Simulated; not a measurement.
# TeW, PBE: a self-consistent calculation at fixed positions

Program: an electronic-structure code (development build), plane waves with its own PAW datasets. The system is an isolated atom, molecule or cluster in a periodic box.

## Input

Lengths are in Å, energies in eV and positions fractional. Keys for the starting density, mixing and convergence are left out.

```yaml
crystal:
  lattice:
    - [10.240457, 0.0, 0.0]
    - [0.0, 8.507483, 0.0]
    - [0.0, 0.0, 9.95149]
  atoms:
    - { symbol: Te, position: [0.819222, 0.120785, 0.094411] }
    - { symbol: W, position: [0.970234, 0.928039, 0.223273] }
kpoints:
  mp_grid: { grid: [1, 1, 1], shift: [0.0, 0.0, 0.0] }
magnetization:
  spin_polarized: false
scf:
  occupations: { method: fermi_dirac }
  lower_state_search: "off"
hamiltonian:
  pseudopotentials: { kind: paw }
  xc: pbe
basis:
  ecutwfc: 420
```

## Result

- Free energy: -17356.3640 eV per cell, -8678.1820 eV per atom (its zero depends on the PAW datasets)
- Energy extrapolated to zero smearing: -17356.1770 eV per cell
- Valence electrons: 30
- k-points at the start of the run: 1
- Spin: not polarised

Electrons near each atom are the smooth valence density's integral over a sphere (radii in Å: Te 1.40, W 1.40). The spheres may overlap, only waves up to 11 Å⁻¹ are summed, and the values aren't ionic charges.

| Atom | Electrons |
|---|---|
| Te 1 | 14.03 |
| W 2 | 11.92 |

Long-wave Fourier components of the smooth valence density, as its integral over the cell times exp(-iG·r), in electrons:

| h k l | d, Å | Re | Im |
|---|---|---|---|
| 1 0 0 | 10.241 | 19.2 | 16.3 |
| 0 0 1 | 9.951 | 14.8 | -21.2 |
| 0 1 0 | 8.508 | 22.2 | -4.74 |
| 1 0 1 | 7.137 | 16.7 | -4.06 |
| 1 0 -1 | 7.137 | -2.49 | 26.2 |
| 1 1 0 | 6.544 | 22.5 | 12.2 |
| 1 -1 0 | 6.544 | 7.23 | 10.4 |
| 0 1 1 | 6.466 | 9.82 | -23.2 |
| 0 1 -1 | 6.466 | 10.7 | 9.25 |
| 1 1 1 | 5.468 | 20.9 | -10.4 |
| 1 1 -1 | 5.468 | 2.56 | 20.9 |
| 1 -1 1 | 5.468 | 2.83 | 1.49 |
| 1 -1 -1 | 5.468 | -5.99 | 18.2 |
| 2 0 0 | 5.120 | 1.68 | 14.1 |

This state isn't known to be the ground state.
